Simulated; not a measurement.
# Nd2Co2SiC, r2SCAN +U: a self-consistent calculation at fixed positions

Program: an electronic-structure code (development build), plane waves with its own PAW datasets. The cell is strained, with displaced atoms. It was generated, and needn't be a real material.

## Input

Lengths are in Å, energies in eV and positions fractional. Keys for the starting density, mixing and convergence are left out.

```yaml
crystal:
  lattice:
    - [-1.804219, 3.064845, 4.392183]
    - [3.939002, 0.161891, 0.036889]
    - [2.052223, 3.18551, -4.363965]
  atoms:
    - { symbol: Nd, position: [0.312299, 0.801346, 0.696915], spin: 3.0 }
    - { symbol: Nd, position: [0.678982, 0.177547, 0.304568], spin: 3.0 }
    - { symbol: Co, position: [0.794214, 0.492701, 0.799217], spin: 3.0 }
    - { symbol: Co, position: [0.220275, 0.515897, 0.208211], spin: 3.0 }
    - { symbol: Si, position: [0.992804, 0.995459, 0.003179] }
    - { symbol: C, position: [0.490822, 0.498181, 0.496613] }
kpoints:
  mp_grid: { grid: [4, 5, 4], shift: [0.0, 0.5, 0.0] }
magnetization:
  spin_polarized: true
scf:
  occupations: { method: fermi_dirac }
hamiltonian:
  pseudopotentials: { kind: paw }
  xc: r2scan
  hubbard:
    projectors: all-electron-ortho-atomic
    sites:
      - { species: Co, l: d, u_eff: 1.32 }
      - { species: Nd, l: f, u_eff: 7.12 }
basis:
  ecutwfc: 500
```

## Result

- Free energy: -25843.7534 eV per cell, -4307.2922 eV per atom (its zero depends on the PAW datasets)
- Energy extrapolated to zero smearing: -25843.7046 eV per cell
- Valence electrons: 70
- k-points at the start of the run: 42
- Spin: collinear
- Total spin moment of the cell: about 6.8 μB

Electrons near each atom are the smooth valence density's integral over a sphere (radii in Å: Nd 1.40, Co 1.39, Si 1.40, C 1.06). The spheres may overlap, only waves up to 11 Å⁻¹ are summed, and the values aren't ionic charges. The spin moments are the program's own, from other spheres that don't overlap.

| Atom | Electrons | Spin moment, μB |
|---|---|---|
| Nd 1 | 11.50 | 3.02 |
| Nd 2 | 11.50 | 3.02 |
| Co 3 | 17.09 | 1.25 |
| Co 4 | 17.30 | -1.14 |
| Si 5 | 3.56 | -0.02 |
| C 6 | 4.01 | -0.02 |

Long-wave Fourier components of the smooth valence density, as its integral over the cell times exp(-iG·r), in electrons:

| h k l | d, Å | Re | Im |
|---|---|---|---|
| 1 0 0 | 5.105 | -2.17 | -0.63 |
| 0 0 1 | 5.066 | 0.99 | -0.30 |
| 1 0 -1 | 4.396 | 21.2 | -0.84 |
| 0 1 0 | 3.612 | -22.5 | 1.20 |
| 1 -1 -1 | 3.563 | -22.8 | -0.32 |
| 0 1 1 | 3.452 | -16.5 | -0.53 |
| 1 -1 0 | 3.209 | -18.0 | 0.86 |
| 1 0 1 | 3.117 | -5.02 | 2.11 |
| 1 1 0 | 2.742 | 7.09 | 1.20 |
| 1 -1 -2 | 2.688 | 5.05 | -0.34 |
| 2 0 -1 | 2.660 | 12.9 | 0.19 |
| 1 0 -2 | 2.644 | 16.1 | 0.36 |
| 0 1 -1 | 2.606 | 2.42 | 0.58 |
| 2 -1 -1 | 2.579 | 4.26 | 0.44 |

This state isn't known to be the ground state. An open f shell has many self-consistent states, and a run often ends in a higher one.
